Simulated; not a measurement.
# GdRu2Ge2, PBE +U: a self-consistent calculation at fixed positions

Program: an electronic-structure code (development build), plane waves with its own PAW datasets. The cell is a known structure type with other elements put in, at an estimated volume. It was generated, and needn't be a real material.

## Input

Lengths are in Å, energies in eV and positions fractional. Keys for the starting density, mixing and convergence are left out.

```yaml
crystal:
  lattice:
    - [0.0, 4.22406, 0.0]
    - [4.22406, 0.0, 0.0]
    - [2.11203, 2.11203, -4.960131]
  atoms:
    - { symbol: Gd, position: [0.0, 0.0, 0.0], spin: 7, spin_axis: [0.36477, 0.36477, -0.85667] }
    - { symbol: Ru, position: [0.75, 0.25, 0.5], spin: -2, spin_axis: [0.36477, 0.36477, -0.85667] }
    - { symbol: Ru, position: [0.25, 0.75, 0.5], spin: 2, spin_axis: [0.36477, 0.36477, -0.85667] }
    - { symbol: Ge, position: [0.366, 0.366, 0.268] }
    - { symbol: Ge, position: [0.634, 0.634, 0.732] }
kpoints:
  mp_grid: { grid: [5, 5, 4], shift: [0.0, 0.0, 0.5] }
magnetization:
  noncollinear: true
  spin_orbit: false
scf:
  occupations: { method: cold, width: 0.0162 }
hamiltonian:
  pseudopotentials: { kind: paw }
  xc: pbe
  hubbard:
    projectors: all-electron-ortho-atomic
    sites: [{ species: Gd, l: f, u_eff: 6.84 }]
basis:
  ecutwfc: 420
```

## Result

- Free energy: -29682.4579 eV per cell, -5936.4916 eV per atom (its zero depends on the PAW datasets)
- Energy extrapolated to zero smearing: -29682.4580 eV per cell
- Valence electrons: 78
- k-points at the start of the run: 60
- Spin: spinor wavefunctions
- Total spin moment of the cell: about (2.6, 2.6, -6.2) μB

Electrons near each atom are the smooth valence density's integral over a sphere (radii in Å: Gd 1.40, Ru 1.40, Ge 1.40). The spheres may overlap, only waves up to 11 Å⁻¹ are summed, and the values aren't ionic charges. The spin moments are the program's own, under a smooth weight round each atom that overlaps its neighbours', so an atom can show some of a neighbour's spin and they needn't add up to the total.

| Atom | Electrons | Spin moment (x, y, z), μB |
|---|---|---|
| Gd 1 | 15.61 | 2.47, 2.47, -5.81 |
| Ru 2 | 15.48 | -0.01, -0.01, 0.02 |
| Ru 3 | 15.48 | -0.01, -0.01, 0.02 |
| Ge 4 | 13.60 | 0.00, 0.00, 0.00 |
| Ge 5 | 13.60 | 0.00, 0.00, 0.00 |

Eigenvalues of the Hubbard occupation matrices (spin and orbital together):

- Gd 1 4f: 0.00 0.00 0.00 0.00 0.00 0.00 0.00 1.00 1.00 1.00 1.00 1.00 1.00 1.00

Long-wave Fourier components of the smooth valence density, as its integral over the cell times exp(-iG·r), in electrons:

| h k l | d, Å | Re | Im |
|---|---|---|---|
| 0 0 1 | 4.960 | -15.0 | 0.00 |
| 0 1 0 | 3.886 | -2.12 | 0.00 |
| 0 1 1 | 3.886 | -2.12 | 0.00 |
| 1 0 0 | 3.886 | -2.12 | 0.00 |
| 1 0 1 | 3.886 | -2.12 | 0.00 |
| 1 1 1 | 2.987 | 10.3 | 0.00 |
| 1 -1 0 | 2.987 | 10.3 | 0.00 |
| 0 1 2 | 2.604 | 23.5 | 0.00 |
| 0 1 -1 | 2.604 | 23.5 | 0.00 |
| 1 0 2 | 2.604 | 23.5 | 0.00 |
| 1 0 -1 | 2.604 | 23.5 | 0.00 |
| 1 1 0 | 2.559 | 23.2 | 0.00 |
| 1 1 2 | 2.559 | 23.3 | 0.00 |
| 1 -1 1 | 2.559 | 23.2 | 0.00 |

This state isn't known to be the ground state.
